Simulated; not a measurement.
# Sc2Se2, r2SCAN: a self-consistent calculation at fixed positions

Program: an electronic-structure code (development build), plane waves with its own PAW datasets. The cell is a known structure type with other elements put in, then strained and with its atoms displaced. It was generated, and needn't be a real material.

## Input

Lengths are in Å, energies in eV and positions fractional. Keys for the starting density, mixing and convergence are left out.

```yaml
crystal:
  lattice:
    - [3.922025, 0.016157, 0.048769]
    - [-1.947021, 3.429662, -0.053174]
    - [0.079685, -0.054316, 6.502484]
  atoms:
    - { symbol: Sc, position: [0.948886, 0.055689, 0.032608] }
    - { symbol: Sc, position: [0.000136, 0.956561, 0.459486] }
    - { symbol: Se, position: [0.363887, 0.601337, 0.23471] }
    - { symbol: Se, position: [0.62514, 0.285486, 0.715765] }
kpoints:
  mp_grid: { grid: [5, 5, 3], shift: [0.0, 0.0, 0.5] }
magnetization:
  spin_polarized: false
scf:
  occupations: { method: fermi_dirac, width: 0.1066 }
  lower_state_search: "off"
hamiltonian:
  pseudopotentials: { kind: paw }
  xc: r2scan
basis:
  ecutwfc: 500
```

## Result

- Free energy: -15243.2143 eV per cell, -3810.8036 eV per atom (its zero depends on the PAW datasets)
- Energy extrapolated to zero smearing: -15243.1632 eV per cell
- Valence electrons: 54
- k-points at the start of the run: 38
- Spin: not polarised

Electrons near each atom are the smooth valence density's integral over a sphere (radii in Å: Sc 1.40, Se 1.40). The spheres may overlap, only waves up to 11 Å⁻¹ are summed, and the values aren't ionic charges.

| Atom | Electrons |
|---|---|
| Sc 1 | 9.73 |
| Sc 2 | 9.60 |
| Se 3 | 15.44 |
| Se 4 | 15.12 |

Long-wave Fourier components of the smooth valence density, as the integral over the cell of the density times exp(-iG·r), in electrons:

| h k l | d, Å | Re | Im |
|---|---|---|---|
| 0 0 1 | 6.500 | -1.65 | -4.55 |
| 0 1 0 | 3.437 | 1.27 | -5.06 |
| 1 0 0 | 3.418 | -2.44 | 1.65 |
| 1 -1 0 | 3.394 | 6.90 | 4.32 |
| 0 0 2 | 3.250 | -9.94 | -6.49 |
| 0 1 -1 | 3.060 | -17.5 | -4.53 |
| 1 -1 1 | 3.046 | 20.8 | -0.64 |
| 1 0 1 | 3.042 | -14.8 | -3.82 |
| 0 1 1 | 3.018 | 16.5 | 2.67 |
| 1 0 -1 | 3.009 | 16.1 | 2.84 |
| 1 -1 -1 | 2.972 | -19.9 | 17.7 |
| 1 -1 2 | 2.383 | 12.1 | 2.38 |
| 0 1 -2 | 2.382 | 21.6 | -0.41 |
| 1 0 2 | 2.371 | 22.3 | 6.72 |

This state isn't known to be the ground state.
